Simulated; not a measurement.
# F6Cr2Cs2, PBE: a self-consistent calculation at fixed positions

Program: an electronic-structure code (development build), plane waves with its own PAW datasets. The cell is a known structure type with other elements put in, then strained and with its atoms displaced. It was generated, and needn't be a real material.

## Input

Lengths are in Å, energies in eV and positions fractional. Keys for the starting density, mixing and convergence are left out.

```yaml
crystal:
  lattice:
    - [-0.448428, 6.075563, -0.006649]
    - [2.835428, 3.005654, 4.4839]
    - [2.795105, 3.012848, -4.463153]
  atoms:
    - { symbol: F, position: [0.977544, 0.247516, 0.238521] }
    - { symbol: F, position: [0.029556, 0.745146, 0.72009] }
    - { symbol: F, position: [0.516463, 0.205544, 0.820298] }
    - { symbol: F, position: [0.486299, 0.807667, 0.228489] }
    - { symbol: F, position: [0.420557, 0.356592, 0.284681] }
    - { symbol: F, position: [0.536166, 0.707193, 0.756714] }
    - { symbol: Cr, position: [0.513181, 0.520601, 0.5076] }
    - { symbol: Cs, position: [0.02428, 0.210734, 0.724121] }
    - { symbol: Cs, position: [0.998059, 0.757236, 0.268787] }
    - { symbol: Cr, position: [0.510098, 0.981097, 0.999611] }
kpoints:
  mp_grid: { grid: [4, 4, 4], shift: [0.5, 0.5, 0.5] }
magnetization:
  spin_polarized: false
scf:
  occupations: { method: fermi_dirac }
  lower_state_search: "off"
hamiltonian:
  pseudopotentials: { kind: paw }
  xc: pbe
basis:
  ecutwfc: 420
```

## Result

- Free energy: -22948.9744 eV per cell, -2294.8974 eV per atom (its zero depends on the PAW datasets)
- Energy extrapolated to zero smearing: -22948.6526 eV per cell
- Valence electrons: 88
- k-points at the start of the run: 32
- Spin: not polarised

Electrons near each atom are the smooth valence density's integral over a sphere (radii in Å: F 0.96, Cr 1.40, Cs 1.40). The spheres may overlap, only waves up to 11 Å⁻¹ are summed, and the values aren't ionic charges.

| Atom | Electrons |
|---|---|
| F 1 | 6.68 |
| F 2 | 6.68 |
| F 3 | 6.74 |
| F 4 | 6.75 |
| F 5 | 6.69 |
| F 6 | 6.73 |
| Cr 7 | 13.25 |
| Cs 8 | 6.74 |
| Cs 9 | 6.74 |
| Cr 10 | 13.83 |

Long-wave Fourier components of the smooth valence density, as its integral over the cell times exp(-iG·r), in electrons:

| h k l | d, Å | Re | Im |
|---|---|---|---|
| 0 1 0 | 5.037 | -0.07 | 4.02 |
| 1 0 1 | 5.027 | -7.67 | 0.17 |
| 1 1 0 | 5.020 | 1.01 | -2.95 |
| 0 0 1 | 4.996 | 0.12 | 0.00 |
| 1 0 0 | 4.478 | -23.7 | -0.87 |
| 0 1 -1 | 4.473 | 25.9 | -3.82 |
| 1 1 1 | 4.121 | -24.4 | 1.20 |
| 1 -1 1 | 3.177 | -14.1 | 0.89 |
| 1 1 -1 | 3.153 | -16.2 | -0.11 |
| 1 2 0 | 3.038 | -16.7 | -2.84 |
| 2 1 1 | 3.035 | 13.5 | -6.15 |
| 0 1 1 | 3.029 | 15.5 | -0.55 |
| 1 0 2 | 3.023 | -16.4 | -4.27 |
| 0 2 -1 | 2.685 | -16.0 | 5.18 |

This state isn't known to be the ground state.
